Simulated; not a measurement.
# K8Zn2As4, r2SCAN: a self-consistent calculation at fixed positions

Program: an electronic-structure code (development build), plane waves with its own PAW datasets. The cell is a slab in vacuum. It was generated, and needn't be a real material.

## Input

Lengths are in Å, energies in eV and positions fractional. Keys for the starting density, mixing and convergence are left out.

```yaml
crystal:
  lattice:
    - [9.687301, 0.0, 0.0]
    - [1.734435, -5.569258, 0.0]
    - [0.0, 0.0, 26.06911843]
  atoms:
    - { symbol: K, position: [0.629388, 0.844314, 0.32605629] }
    - { symbol: K, position: [0.737159, 0.278286, 0.51956292] }
    - { symbol: K, position: [0.430667, 0.423884, 0.40703637] }
    - { symbol: K, position: [0.529987, 0.882336, 0.59589765] }
    - { symbol: K, position: [0.233186, 0.03806, 0.48385191] }
    - { symbol: K, position: [0.355422, 0.456644, 0.67394371] }
    - { symbol: K, position: [0.895257, 0.692581, 0.43983681] }
    - { symbol: K, position: [0.014699, 0.123165, 0.63016081] }
    - { symbol: Zn, position: [0.027326, 0.139101, 0.36786129] }
    - { symbol: Zn, position: [0.118016, 0.571877, 0.55699385] }
    - { symbol: As, position: [0.287285, 0.028392, 0.35232103] }
    - { symbol: As, position: [0.380041, 0.479314, 0.54362382] }
    - { symbol: As, position: [0.766327, 0.282979, 0.38330382] }
    - { symbol: As, position: [0.875828, 0.686566, 0.5678442] }
kpoints:
  mp_grid: { grid: [2, 3, 1], shift: [0.0, 0.0, 0.0] }
magnetization:
  spin_polarized: false
scf:
  occupations: { method: fermi_dirac }
  lower_state_search: "off"
hamiltonian:
  pseudopotentials: { kind: paw }
  xc: r2scan
efield:
  axis: 3
  dipole_correction: true
  amplitude: 0.169
basis:
  ecutwfc: 500
```

## Result

- Free energy: -38454.1662 eV per cell, -2746.7262 eV per atom (its zero depends on the PAW datasets)
- Energy extrapolated to zero smearing: -38454.0514 eV per cell
- Valence electrons: 156
- k-points at the start of the run: 4
- Spin: not polarised

Electrons near each atom are the smooth valence density's integral over a sphere (radii in Å: K 1.40, Zn 1.40, As 1.40). The spheres may overlap, only waves up to 11 Å⁻¹ are summed, and the values aren't ionic charges.

| Atom | Electrons |
|---|---|
| K 1 | 7.81 |
| K 2 | 7.84 |
| K 3 | 7.84 |
| K 4 | 7.83 |
| K 5 | 7.82 |
| K 6 | 7.81 |
| K 7 | 7.84 |
| K 8 | 7.80 |
| Zn 9 | 11.11 |
| Zn 10 | 11.29 |
| As 11 | 13.88 |
| As 12 | 13.96 |
| As 13 | 13.96 |
| As 14 | 14.06 |

Long-wave Fourier components of the smooth valence density, as its integral over the cell times exp(-iG·r), in electrons:

| h k l | d, Å | Re | Im |
|---|---|---|---|
| 0 0 1 | 26.069 | -122 | -13.0 |
| 0 0 2 | 13.035 | 46.6 | 11.0 |
| 1 0 0 | 9.249 | 6.36 | -7.35 |
| 1 0 1 | 8.717 | -1.13 | 5.34 |
| 1 0 -1 | 8.717 | -14.6 | 3.12 |
| 0 0 3 | 8.690 | 18.6 | 9.14 |
| 1 0 2 | 7.543 | 1.29 | -0.19 |
| 1 0 -2 | 7.543 | 15.9 | 2.68 |
| 0 0 4 | 6.517 | -39.7 | -35.4 |
| 1 0 3 | 6.333 | 0.18 | -0.84 |
| 1 0 -3 | 6.333 | -6.17 | -2.91 |
| 0 1 0 | 5.569 | -6.55 | -9.88 |
| 1 1 0 | 5.557 | 3.55 | -2.31 |
| 0 1 1 | 5.446 | -2.31 | -16.5 |

This state isn't known to be the ground state.
